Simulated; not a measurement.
# Na2La2Cs2Se6, r2SCAN: a self-consistent calculation at fixed positions

Program: an electronic-structure code (development build), plane waves with its own PAW datasets. The cell is a known structure type with other elements put in, at an estimated volume. It was generated, and needn't be a real material.

## Input

Lengths are in Å, energies in eV and positions fractional. Keys for the starting density, mixing and convergence are left out.

```yaml
crystal:
  lattice:
    - [4.429053, 0.0, 0.0]
    - [2.214526, -7.915515, 0.0]
    - [0.0, 0.0, -11.479985]
  atoms:
    - { symbol: Na, position: [0.45581, 0.08838, 0.75] }
    - { symbol: Na, position: [0.54419, 0.91162, 0.25] }
    - { symbol: La, position: [0.0, 0.0, 0.0] }
    - { symbol: La, position: [0.0, 0.0, 0.5] }
    - { symbol: Cs, position: [0.74254, 0.51492, 0.75] }
    - { symbol: Cs, position: [0.25746, 0.48508, 0.25] }
    - { symbol: Se, position: [0.37349, 0.25302, 0.9474] }
    - { symbol: Se, position: [0.62651, 0.74698, 0.4474] }
    - { symbol: Se, position: [0.62651, 0.74698, 0.0526] }
    - { symbol: Se, position: [0.37349, 0.25302, 0.5526] }
    - { symbol: Se, position: [0.06187, 0.87626, 0.75] }
    - { symbol: Se, position: [0.93813, 0.12374, 0.25] }
kpoints:
  mp_grid: { grid: [4, 3, 2], shift: [0.0, 0.5, 0.5] }
magnetization:
  spin_polarized: false
scf:
  occupations: { method: fermi_dirac, width: 0.0133 }
  lower_state_search: "off"
hamiltonian:
  pseudopotentials: { kind: paw }
  xc: r2scan
basis:
  ecutwfc: 500
```

## Result

- Free energy: -59764.7613 eV per cell, -4980.3968 eV per atom (its zero depends on the PAW datasets)
- Energy extrapolated to zero smearing: -59764.7531 eV per cell
- Valence electrons: 154
- k-points at the start of the run: 7
- Spin: not polarised

Electrons near each atom are the smooth valence density's integral over a sphere (radii in Å: Na 1.40, La 1.40, Cs 1.40, Se 1.40). The spheres may overlap, only waves up to 11 Å⁻¹ are summed, and the values aren't ionic charges.

| Atom | Electrons |
|---|---|
| Na 1 | 8.50 |
| Na 2 | 8.50 |
| La 3 | 8.13 |
| La 4 | 8.13 |
| Cs 5 | 6.69 |
| Cs 6 | 6.69 |
| Se 7 | 15.01 |
| Se 8 | 15.01 |
| Se 9 | 15.01 |
| Se 10 | 15.01 |
| Se 11 | 15.06 |
| Se 12 | 15.06 |

Long-wave Fourier components of the smooth valence density, as its integral over the cell times exp(-iG·r), in electrons:

| h k l | d, Å | Re | Im |
|---|---|---|---|
| 0 1 0 | 7.915 | 38.2 | 0.00 |
| 0 1 1 | 6.517 | 5.77 | 0.00 |
| 0 1 -1 | 6.517 | -5.77 | 0.00 |
| 0 0 2 | 5.740 | 3.57 | 0.00 |
| 0 1 2 | 4.647 | -8.92 | 0.00 |
| 0 1 -2 | 4.647 | -8.92 | 0.00 |
| 1 0 0 | 4.265 | -15.0 | 0.00 |
| 1 1 0 | 4.265 | -15.0 | 0.00 |
| 1 0 1 | 3.998 | 16.2 | 0.00 |
| 1 0 -1 | 3.998 | -16.2 | 0.00 |
| 1 1 1 | 3.998 | -16.2 | 0.00 |
| 1 1 -1 | 3.998 | 16.2 | 0.00 |
| 0 2 0 | 3.958 | -23.3 | 0.00 |
| 0 2 1 | 3.742 | -10.9 | 0.00 |

This state isn't known to be the ground state.
